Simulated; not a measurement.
# Cu2O4Rb2, PBE: a self-consistent calculation at fixed positions

Program: an electronic-structure code (development build), plane waves with its own PAW datasets. The cell is strained, with displaced atoms. It was generated, and needn't be a real material.

## Input

Lengths are in Å, energies in eV and positions fractional. Keys for the starting density, mixing and convergence are left out.

```yaml
crystal:
  lattice:
    - [4.953783, -0.024953, -0.017934]
    - [2.508265, -6.087191, -0.125525]
    - [0.020373, -0.10531, -5.566693]
  atoms:
    - { symbol: Cu, position: [0.001579, 0.000822, 0.747209] }
    - { symbol: Cu, position: [0.001097, 0.990444, 0.259191] }
    - { symbol: O, position: [0.124575, 0.783557, 0.001758] }
    - { symbol: O, position: [0.903117, 0.195897, 0.503484] }
    - { symbol: O, position: [0.894936, 0.203049, 0.995103] }
    - { symbol: O, position: [0.100958, 0.785294, 0.493086] }
    - { symbol: Rb, position: [0.323252, 0.360069, 0.750474] }
    - { symbol: Rb, position: [0.683015, 0.616342, 0.252874] }
kpoints:
  mp_grid: { grid: [4, 3, 3], shift: [0.0, 0.5, 0.0] }
magnetization:
  spin_polarized: false
scf:
  occupations: { method: fermi_dirac }
  lower_state_search: "off"
hamiltonian:
  pseudopotentials: { kind: paw }
  xc: pbe
basis:
  ecutwfc: 420
```

## Result

- Free energy: -22052.5600 eV per cell, -2756.5700 eV per atom (its zero depends on the PAW datasets)
- Energy extrapolated to zero smearing: -22052.5540 eV per cell
- Valence electrons: 80
- k-points at the start of the run: 19
- Spin: not polarised

Electrons near each atom are the smooth valence density's integral over a sphere (radii in Å: Cu 1.40, O 0.95, Rb 1.40). The spheres may overlap, only waves up to 11 Å⁻¹ are summed, and the values aren't ionic charges.

| Atom | Electrons |
|---|---|
| Cu 1 | 19.56 |
| Cu 2 | 19.55 |
| O 3 | 5.54 |
| O 4 | 5.63 |
| O 5 | 5.56 |
| O 6 | 5.60 |
| Rb 7 | 7.47 |
| Rb 8 | 7.46 |

Long-wave Fourier components of the smooth valence density, as the integral over the cell of the density times exp(-iG·r), in electrons:

| h k l | d, Å | Re | Im |
|---|---|---|---|
| 0 1 0 | 6.071 | 31.0 | 0.55 |
| 0 0 1 | 5.564 | -1.37 | 0.02 |
| 1 1 0 | 4.603 | 46.2 | 0.60 |
| 1 0 0 | 4.571 | 44.8 | -0.78 |
| 0 1 1 | 4.182 | 8.55 | 0.50 |
| 0 1 -1 | 4.026 | -11.1 | -0.87 |
| 1 1 1 | 3.583 | -8.88 | -0.93 |
| 1 0 -1 | 3.545 | -10.6 | -0.28 |
| 1 0 1 | 3.518 | 7.07 | -0.60 |
| 1 1 -1 | 3.510 | 7.30 | 0.00 |
| 1 2 0 | 3.150 | 30.7 | 1.95 |
| 1 -1 0 | 3.119 | 30.2 | -1.17 |
| 0 2 0 | 3.036 | 12.8 | -0.06 |
| 1 2 1 | 2.782 | 4.46 | 0.68 |

This state isn't known to be the ground state.
